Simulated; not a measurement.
# Ba2, r2SCAN: a self-consistent calculation at fixed positions

Program: an electronic-structure code (development build), plane waves with its own PAW datasets. The system is an isolated atom, molecule or cluster in a periodic box.

## Input

Lengths are in Å, energies in eV and positions fractional. Keys for the starting density, mixing and convergence are left out.

```yaml
crystal:
  lattice:
    - [9.505838, 0.0, 0.0]
    - [0.0, 12.586626, 0.0]
    - [0.0, 0.0, 8.809037]
  atoms:
    - { symbol: Ba, position: [0.439405996, 0.326685792, 0.537689355], spin: 0.5 }
    - { symbol: Ba, position: [0.560594004, 0.673314208, 0.462310645], spin: 0.5 }
kpoints:
  mp_grid: { grid: [1, 1, 1], shift: [0.0, 0.0, 0.0] }
magnetization:
  spin_polarized: true
scf:
  occupations: { method: gaussian, width: 0.11 }
hamiltonian:
  pseudopotentials: { kind: paw }
  xc: r2scan
basis:
  ecutwfc: 500
total_charge: 1
```

## Result

- Free energy: -11924.2155 eV per cell, -5962.1077 eV per atom (its zero depends on the PAW datasets)
- Energy extrapolated to zero smearing: -11924.2155 eV per cell
- Valence electrons: 19
- k-points at the start of the run: 1 (the crystal's symmetry wasn't imposed)
- Spin: collinear
- Total spin moment of the cell: about 1.0 μB

Electrons near each atom are the smooth valence density's integral over a sphere (radii in Å: Ba 1.40). The spheres may overlap, only waves up to 11 Å⁻¹ are summed, and the values aren't ionic charges. The spin moments are the program's own, from other spheres that don't overlap.

| Atom | Electrons | Spin moment, μB |
|---|---|---|
| Ba 1 | 7.24 | 0.14 |
| Ba 2 | 7.24 | 0.16 |

Long-wave Fourier components of the smooth valence density, as its integral over the cell times exp(-iG·r), in electrons:

| h k l | d, Å | Re | Im |
|---|---|---|---|
| 0 1 0 | 12.587 | -8.46 | 0.01 |
| 1 0 0 | 9.506 | -15.6 | 0.01 |
| 0 0 1 | 8.809 | -15.8 | 0.01 |
| 1 1 0 | 7.586 | 1.94 | -0.07 |
| 1 -1 0 | 7.586 | 12.1 | 0.05 |
| 0 1 1 | 7.217 | 10.2 | 0.04 |
| 0 1 -1 | 7.217 | 3.97 | 0.08 |
| 1 0 1 | 6.461 | 14.5 | 0.04 |
| 1 0 -1 | 6.461 | 11.8 | -0.04 |
| 0 2 0 | 6.293 | -7.80 | -0.01 |
| 1 1 1 | 5.748 | -4.77 | -0.10 |
| 1 1 -1 | 5.748 | 1.45 | 0.07 |
| 1 -1 1 | 5.748 | -8.18 | 0.11 |
| 1 -1 -1 | 5.748 | -12.3 | -0.07 |

This state isn't known to be the ground state.
